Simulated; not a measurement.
# Pb2La2Br2Pt2, PBE with spin-orbit coupling: a self-consistent calculation at fixed positions

Program: an electronic-structure code (development build), plane waves with its own PAW datasets. The cell is a known structure type with other elements put in, at an estimated volume. It was generated, and needn't be a real material.

## Input

Lengths are in Å, energies in eV and positions fractional. Keys for the starting density, mixing and convergence are left out.

```yaml
crystal:
  lattice:
    - [4.252831, 0.0, 0.0]
    - [0.0, 4.252831, 0.0]
    - [0.0, 0.0, 11.825883]
  atoms:
    - { symbol: Pb, position: [0.25, 0.25, 0.8912] }
    - { symbol: Pb, position: [0.75, 0.75, 0.1088] }
    - { symbol: La, position: [0.25, 0.25, 0.3447] }
    - { symbol: La, position: [0.75, 0.75, 0.6553] }
    - { symbol: Br, position: [0.25, 0.25, 0.596] }
    - { symbol: Br, position: [0.75, 0.75, 0.404] }
    - { symbol: Pt, position: [0.75, 0.25, 0.0] }
    - { symbol: Pt, position: [0.25, 0.75, 0.0] }
kpoints:
  mp_grid: { grid: [4, 4, 2], shift: [0.5, 0.5, 0.0] }
magnetization:
  noncollinear: true
  spin_orbit: true
scf:
  occupations: { method: fermi_dirac, width: 0.0426 }
hamiltonian:
  pseudopotentials: { kind: paw_fr }
  xc: pbe
basis:
  ecutwfc: 420
```

## Result

- Free energy: -67084.8826 eV per cell, -8385.6103 eV per atom (its zero depends on the PAW datasets)
- Energy extrapolated to zero smearing: -67084.8690 eV per cell
- Valence electrons: 100
- k-points at the start of the run: 6
- Spin: spinor wavefunctions, with every site's spin moment under 0.01 μB

Electrons near each atom are the smooth valence density's integral over a sphere (radii in Å: Pb 1.40, La 1.40, Br 1.40, Pt 1.40). The spheres may overlap, only waves up to 11 Å⁻¹ are summed, and the values aren't ionic charges.

| Atom | Electrons |
|---|---|
| Pb 1 | 12.60 |
| Pb 2 | 12.60 |
| La 3 | 8.22 |
| La 4 | 8.22 |
| Br 5 | 6.20 |
| Br 6 | 6.20 |
| Pt 7 | 17.40 |
| Pt 8 | 17.40 |

Long-wave Fourier components of the smooth valence density, as its integral over the cell times exp(-iG·r), in electrons:

| h k l | d, Å | Re | Im |
|---|---|---|---|
| 0 0 1 | 11.826 | 33.3 | 0.00 |
| 0 0 2 | 5.913 | 34.0 | 0.00 |
| 0 1 1 | 4.002 | 7.24 | 0.00 |
| 0 1 -1 | 4.002 | -7.24 | 0.00 |
| 1 0 1 | 4.002 | 7.24 | 0.00 |
| 1 0 -1 | 4.002 | -7.24 | 0.00 |
| 0 0 3 | 3.942 | 31.0 | 0.00 |
| 0 1 2 | 3.453 | 19.4 | 0.00 |
| 0 1 -2 | 3.453 | -19.4 | 0.00 |
| 1 0 2 | 3.453 | 19.4 | 0.00 |
| 1 0 -2 | 3.453 | -19.4 | 0.00 |
| 1 1 0 | 3.007 | -6.80 | 0.00 |
| 1 -1 0 | 3.007 | 6.80 | 0.00 |
| 0 0 4 | 2.957 | -2.12 | 0.00 |

This state isn't known to be the ground state.
